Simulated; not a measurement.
# B4Lu2, r2SCAN: a self-consistent calculation at fixed positions

Program: an electronic-structure code (development build), plane waves with its own PAW datasets. The cell is strained, with displaced atoms. It was generated, and needn't be a real material.

## Input

Lengths are in Å, energies in eV and positions fractional. Keys for the starting density, mixing and convergence are left out.

```yaml
crystal:
  lattice:
    - [3.184596, -0.036867, -3.83918]
    - [-1.577452, 2.887508, 0.040944]
    - [3.031557, -0.017204, 3.705215]
  atoms:
    - { symbol: B, position: [0.412333, 0.700091, 0.937213] }
    - { symbol: B, position: [0.922264, 0.682948, 0.390162] }
    - { symbol: B, position: [0.137397, 0.30398, 0.673748] }
    - { symbol: B, position: [0.573592, 0.348069, 0.09893] }
    - { symbol: Lu, position: [0.998566, 0.97772, 0.986539] }
    - { symbol: Lu, position: [0.512777, 0.055531, 0.503974] }
kpoints:
  mp_grid: { grid: [4, 6, 4], shift: [0.5, 0.5, 0.5] }
magnetization:
  spin_polarized: false
scf:
  occupations: { method: fermi_dirac }
  lower_state_search: "off"
hamiltonian:
  pseudopotentials: { kind: paw }
  xc: r2scan
basis:
  ecutwfc: 500
```

## Result

- Free energy: -30115.7253 eV per cell, -5019.2875 eV per atom (its zero depends on the PAW datasets)
- Energy extrapolated to zero smearing: -30115.6954 eV per cell
- Valence electrons: 62
- k-points at the start of the run: 48
- Spin: not polarised

Electrons near each atom are the smooth valence density's integral over a sphere (radii in Å: B 1.15, Lu 1.40). The spheres may overlap, only waves up to 11 Å⁻¹ are summed, and the values aren't ionic charges.

| Atom | Electrons |
|---|---|
| B 1 | 3.36 |
| B 2 | 2.94 |
| B 3 | 3.27 |
| B 4 | 3.14 |
| Lu 5 | 23.34 |
| Lu 6 | 23.23 |

Long-wave Fourier components of the smooth valence density, as the integral over the cell of the density times exp(-iG·r), in electrons:

| h k l | d, Å | Re | Im |
|---|---|---|---|
| 1 0 0 | 4.478 | -0.37 | 1.01 |
| 0 0 1 | 4.335 | 1.03 | 2.36 |
| 1 0 -1 | 3.770 | 31.3 | -3.22 |
| 1 -1 0 | 3.041 | 1.19 | -7.08 |
| 0 1 -1 | 2.984 | -0.43 | 6.13 |
| 0 1 0 | 2.874 | 30.2 | -3.27 |
| 1 -1 1 | 2.752 | 28.7 | 4.08 |
| 1 0 1 | 2.713 | 30.9 | -0.07 |
| 2 0 -1 | 2.311 | 0.14 | 1.56 |
| 1 -1 -1 | 2.291 | 29.2 | 1.29 |
| 1 1 -1 | 2.280 | 28.1 | -4.65 |
| 2 -1 0 | 2.265 | 29.9 | 0.58 |
| 1 0 -2 | 2.251 | -0.85 | -1.94 |
| 2 0 0 | 2.239 | 28.8 | -2.03 |

This state isn't known to be the ground state.
